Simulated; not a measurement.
# TaAuN2, a composed functional: a self-consistent calculation at fixed positions

Program: an electronic-structure code (development build), plane waves with its own PAW datasets. The cell is a known structure type with other elements put in, at an estimated volume. It was generated, and needn't be a real material.

## Input

Lengths are in Å, energies in eV and positions fractional. Keys for the starting density, mixing and convergence are left out.

```yaml
crystal:
  lattice:
    - [3.23319, 0.0, 0.0]
    - [-1.616595, 2.80003, 0.0]
    - [0.0, -1.866683, 5.992815]
  atoms:
    - { symbol: Ta, position: [0.5, 0.0, 0.5] }
    - { symbol: Au, position: [0.0, 0.0, 0.0] }
    - { symbol: "N", position: [0.119, 0.238, 0.357] }
    - { symbol: "N", position: [0.881, 0.762, 0.643] }
kpoints:
  mp_grid: { grid: [6, 7, 3], shift: [0.0, 0.5, 0.5] }
magnetization:
  spin_polarized: false
scf:
  occupations: { method: fermi_dirac }
  lower_state_search: "off"
hamiltonian:
  pseudopotentials: { kind: paw }
  xc: { exchange: { rpbe: 0.63, b88: 0.37 }, correlation: vwn5 }
basis:
  ecutwfc: 420
```

## Result

- Free energy: -24091.4165 eV per cell, -6022.8541 eV per atom (its zero depends on the PAW datasets)
- Energy extrapolated to zero smearing: -24091.4162 eV per cell
- Valence electrons: 42
- k-points at the start of the run: 64
- Spin: not polarised

Electrons near each atom are the smooth valence density's integral over a sphere (radii in Å: Ta 1.40, Au 1.40, N 1.02). The spheres may overlap, only waves up to 11 Å⁻¹ are summed, and the values aren't ionic charges.

| Atom | Electrons |
|---|---|
| Ta 1 | 11.77 |
| Au 2 | 17.86 |
| N 3 | 5.19 |
| N 4 | 5.19 |

Long-wave Fourier components of the smooth valence density, as its integral over the cell times exp(-iG·r), in electrons:

| h k l | d, Å | Re | Im |
|---|---|---|---|
| 0 0 1 | 5.993 | 0.39 | 0.00 |
| 0 0 2 | 2.996 | 16.9 | 0.00 |
| 1 0 0 | 2.767 | 9.80 | 0.00 |
| 1 -1 0 | 2.767 | 9.80 | 0.00 |
| 0 1 -1 | 2.767 | 9.80 | 0.00 |
| 1 0 -1 | 2.673 | 16.5 | 0.00 |
| 1 -1 1 | 2.673 | 16.5 | 0.00 |
| 0 1 0 | 2.673 | 16.5 | 0.00 |
| 0 1 -2 | 2.377 | 8.38 | 0.00 |
| 1 0 1 | 2.377 | 8.38 | 0.00 |
| 1 -1 -1 | 2.377 | 8.38 | 0.00 |
| 0 1 1 | 2.209 | -0.13 | 0.00 |
| 1 0 -2 | 2.209 | -0.13 | 0.00 |
| 1 -1 2 | 2.209 | -0.13 | 0.00 |

This state isn't known to be the ground state.
